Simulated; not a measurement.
# DyO6C3H3, PBE: a self-consistent calculation at fixed positions

Program: an electronic-structure code (development build), plane waves with its own PAW datasets. The cell comes from a database entry, at a slightly scaled volume.

## Input

Lengths are in Å, energies in eV and positions fractional. Keys for the starting density, mixing and convergence are left out.

```yaml
crystal:
  lattice:
    - [5.1909, 2.996965, 1.317051]
    - [-5.1909, 2.996965, 1.317051]
    - [0.0, -5.99394, 1.317051]
  atoms:
    - { symbol: Dy, position: [0.06803, 0.06803, 0.06803] }
    - { symbol: O, position: [0.1817, 0.1818, 0.785] }
    - { symbol: O, position: [0.785, 0.1817, 0.1818] }
    - { symbol: O, position: [0.1818, 0.785, 0.1817] }
    - { symbol: O, position: [0.4791, 0.4792, 0.7302] }
    - { symbol: O, position: [0.7302, 0.4791, 0.4792] }
    - { symbol: O, position: [0.4792, 0.7302, 0.4791] }
    - { symbol: C, position: [0.4575, 0.4574, 0.9191] }
    - { symbol: C, position: [0.9191, 0.4575, 0.4574] }
    - { symbol: C, position: [0.4574, 0.9191, 0.4575] }
    - { symbol: H, position: [0.693896, 0.693796, 0.213875] }
    - { symbol: H, position: [0.213875, 0.693896, 0.693796] }
    - { symbol: H, position: [0.693796, 0.213875, 0.693896] }
kpoints:
  mp_grid: { grid: [5, 5, 5], shift: [0.0, 0.0, 0.0] }
magnetization:
  spin_polarized: false
scf:
  occupations: { method: fermi_dirac }
  lower_state_search: "off"
hamiltonian:
  pseudopotentials: { kind: paw }
  xc: pbe
basis:
  ecutwfc: 420
```

## Result

- Free energy: -14809.2391 eV per cell, -1139.1722 eV per atom (its zero depends on the PAW datasets)
- Energy extrapolated to zero smearing: -14808.8302 eV per cell
- Valence electrons: 71
- k-points at the start of the run: 23
- Spin: not polarised

Electrons near each atom are the smooth valence density's integral over a sphere (radii in Å: Dy 1.40, O 0.95, C 1.06, H 0.66). The spheres may overlap, only waves up to 11 Å⁻¹ are summed, and the values aren't ionic charges.

| Atom | Electrons |
|---|---|
| Dy 1 | 17.73 |
| O 2 | 5.99 |
| O 3 | 5.99 |
| O 4 | 5.99 |
| O 5 | 5.96 |
| O 6 | 5.96 |
| O 7 | 5.96 |
| C 8 | 5.63 |
| C 9 | 5.63 |
| C 10 | 5.63 |
| H 11 | 0.91 |
| H 12 | 0.91 |
| H 13 | 0.91 |

Long-wave Fourier components of the smooth valence density, as its integral over the cell times exp(-iG·r), in electrons:

| h k l | d, Å | Re | Im |
|---|---|---|---|
| 0 1 -1 | 5.191 | 14.9 | 0.00 |
| 1 0 -1 | 5.191 | 14.9 | 0.00 |
| 1 -1 0 | 5.191 | 14.9 | 0.00 |
| 1 0 0 | 3.617 | 4.66 | -5.81 |
| 0 0 1 | 3.617 | 4.66 | -5.81 |
| 0 1 0 | 3.617 | 4.66 | -5.81 |
| 1 1 -2 | 2.997 | -0.83 | -0.83 |
| 1 -2 1 | 2.997 | -0.83 | -0.83 |
| 2 -1 -1 | 2.997 | -0.83 | 0.83 |
| 1 1 -1 | 2.968 | 15.3 | 10.0 |
| 1 -1 1 | 2.968 | 15.3 | 10.0 |
| 1 -1 -1 | 2.968 | 15.3 | -10.0 |
| 0 2 -2 | 2.595 | 20.1 | 0.01 |
| 2 0 -2 | 2.595 | 20.1 | -0.01 |

This state isn't known to be the ground state.
